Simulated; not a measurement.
# Re4Cl4, r2SCAN with spin-orbit coupling: a self-consistent calculation at fixed positions

Program: an electronic-structure code (development build), plane waves with its own PAW datasets. The cell is a known structure type with other elements put in, at an estimated volume. It was generated, and needn't be a real material.

## Input

Lengths are in Å, energies in eV and positions fractional. Keys for the starting density, mixing and convergence are left out.

```yaml
crystal:
  lattice:
    - [5.326404, 0.0, 0.0]
    - [0.0, 5.326404, 0.0]
    - [0.0, 0.0, 5.326404]
  atoms:
    - { symbol: Re, position: [0.14, 0.14, 0.14], spin: 2, spin_axis: [0.0, 0.0, 1.0] }
    - { symbol: Re, position: [0.36, 0.86, 0.64], spin: -2, spin_axis: [0.0, 0.0, 1.0] }
    - { symbol: Re, position: [0.64, 0.36, 0.86], spin: 2, spin_axis: [0.0, 0.0, 1.0] }
    - { symbol: Re, position: [0.86, 0.64, 0.36], spin: -2, spin_axis: [0.0, 0.0, 1.0] }
    - { symbol: Cl, position: [0.84, 0.84, 0.84] }
    - { symbol: Cl, position: [0.66, 0.16, 0.34] }
    - { symbol: Cl, position: [0.34, 0.66, 0.16] }
    - { symbol: Cl, position: [0.16, 0.34, 0.66] }
kpoints:
  mp_grid: { grid: [4, 4, 4], shift: [0.5, 0.5, 0.5] }
magnetization:
  noncollinear: true
  spin_orbit: true
scf:
  occupations: { method: fermi_dirac }
hamiltonian:
  pseudopotentials: { kind: paw_fr }
  xc: r2scan
basis:
  ecutwfc: 500
```

## Result

- Free energy: -47744.3998 eV per cell, -5968.0500 eV per atom (its zero depends on the PAW datasets)
- Energy extrapolated to zero smearing: -47744.3061 eV per cell
- Valence electrons: 88
- k-points at the start of the run: 16
- Spin: spinor wavefunctions
- Total spin moment of the cell: about (0.0, 0.0, 0.0) μB

Electrons near each atom are the smooth valence density's integral over a sphere (radii in Å: Re 1.40, Cl 1.28). The spheres may overlap, only waves up to 11 Å⁻¹ are summed, and the values aren't ionic charges. The spin moments are the program's own, under a smooth weight round each atom that overlaps its neighbours', so an atom can show some of a neighbour's spin and they needn't add up to the total.

| Atom | Electrons | Spin moment (x, y, z), μB |
|---|---|---|
| Re 1 | 13.13 | 0.01, 0.00, 2.05 |
| Re 2 | 13.13 | 0.01, 0.00, -2.05 |
| Re 3 | 13.13 | -0.01, 0.00, 2.05 |
| Re 4 | 13.13 | -0.01, 0.00, -2.05 |
| Cl 5 | 6.27 | 0.00, 0.00, -0.03 |
| Cl 6 | 6.27 | 0.00, 0.00, 0.03 |
| Cl 7 | 6.27 | 0.00, 0.00, -0.03 |
| Cl 8 | 6.27 | 0.00, 0.00, 0.03 |

Long-wave Fourier components of the smooth valence density, as its integral over the cell times exp(-iG·r), in electrons:

| h k l | d, Å | Re | Im |
|---|---|---|---|
| 0 1 1 | 3.766 | 0.00 | -11.7 |
| 0 1 -1 | 3.766 | 0.00 | -11.7 |
| 1 0 1 | 3.766 | 0.00 | -11.6 |
| 1 0 -1 | 3.766 | 0.00 | 11.6 |
| 1 1 0 | 3.766 | 0.00 | -11.6 |
| 1 -1 0 | 3.766 | 0.00 | -11.6 |
| 1 1 1 | 3.075 | 10.8 | 6.70 |
| 1 1 -1 | 3.075 | 10.8 | -6.70 |
| 1 -1 1 | 3.075 | 10.8 | -6.70 |
| 1 -1 -1 | 3.075 | 10.8 | 6.70 |
| 0 0 2 | 2.663 | -10.1 | 0.00 |
| 0 2 0 | 2.663 | -10.1 | 0.00 |
| 2 0 0 | 2.663 | -10.1 | 0.00 |
| 0 1 2 | 2.382 | 0.00 | -10.9 |

This state isn't known to be the ground state.
